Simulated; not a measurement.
# Ge3Se3AsSn, r2SCAN: a self-consistent calculation at fixed positions

Program: an electronic-structure code (development build), plane waves with its own PAW datasets. The cell is a crystal's, with a point defect. It was generated, and needn't be a real material.

## Input

Lengths are in Å, energies in eV and positions fractional. Keys for the starting density, mixing and convergence are left out.

```yaml
crystal:
  lattice:
    - [4.838103, 2.762383, 2.324333]
    - [-4.832675, 2.771127, 2.30247]
    - [0.010286, -5.53924, 2.320294]
  atoms:
    - { symbol: Ge, position: [0.226867, 0.205318, 0.611946] }
    - { symbol: Ge, position: [0.604935, 0.212557, 0.195415] }
    - { symbol: Ge, position: [0.207293, 0.58272, 0.193582] }
    - { symbol: Se, position: [0.665373, 0.646642, 0.025614] }
    - { symbol: Se, position: [0.026411, 0.674467, 0.646415] }
    - { symbol: Se, position: [0.667258, 0.030061, 0.662808] }
    - { symbol: As, position: [0.715025, 0.74992, 0.754122] }
    - { symbol: Sn, position: [0.125963, 0.097497, 0.043912] }
kpoints:
  mp_grid: { grid: [4, 4, 4], shift: [0.5, 0.5, 0.0] }
magnetization:
  spin_polarized: false
scf:
  occupations: { method: fermi_dirac, width: 0.0252 }
  lower_state_search: "off"
hamiltonian:
  pseudopotentials: { kind: paw }
  xc: r2scan
basis:
  ecutwfc: 500
```

## Result

- Free energy: -40237.6224 eV per cell, -5029.7028 eV per atom (its zero depends on the PAW datasets)
- Energy extrapolated to zero smearing: -40237.6175 eV per cell
- Valence electrons: 119
- k-points at the start of the run: 32
- Spin: not polarised

Electrons near each atom are the smooth valence density's integral over a sphere (radii in Å: Ge 1.40, Se 1.40, As 1.40, Sn 1.40). The spheres may overlap, only waves up to 11 Å⁻¹ are summed, and the values aren't ionic charges.

| Atom | Electrons |
|---|---|
| Ge 1 | 12.44 |
| Ge 2 | 12.58 |
| Ge 3 | 12.53 |
| Se 4 | 15.49 |
| Se 5 | 15.10 |
| Se 6 | 15.46 |
| As 7 | 15.46 |
| Sn 8 | 12.47 |

Long-wave Fourier components of the smooth valence density, as its integral over the cell times exp(-iG·r), in electrons:

| h k l | d, Å | Re | Im |
|---|---|---|---|
| 1 0 0 | 5.349 | 0.41 | 9.99 |
| 0 0 1 | 5.333 | 8.46 | 15.5 |
| 0 1 0 | 5.332 | 3.92 | 9.77 |
| 1 -1 0 | 4.835 | 13.7 | -2.05 |
| 0 1 -1 | 4.809 | 10.2 | -8.66 |
| 1 0 -1 | 4.802 | 9.69 | -1.20 |
| 1 -1 1 | 3.591 | 14.6 | 15.0 |
| 1 -1 -1 | 3.574 | 17.6 | -15.8 |
| 1 1 -1 | 3.562 | 9.91 | 6.71 |
| 1 0 1 | 3.213 | -20.7 | 13.1 |
| 0 1 1 | 3.204 | -21.8 | 17.3 |
| 1 1 0 | 3.203 | -22.7 | 14.8 |
| 2 -1 0 | 2.884 | -1.25 | -6.35 |
| 1 -2 0 | 2.876 | 5.64 | -0.02 |

This state isn't known to be the ground state.
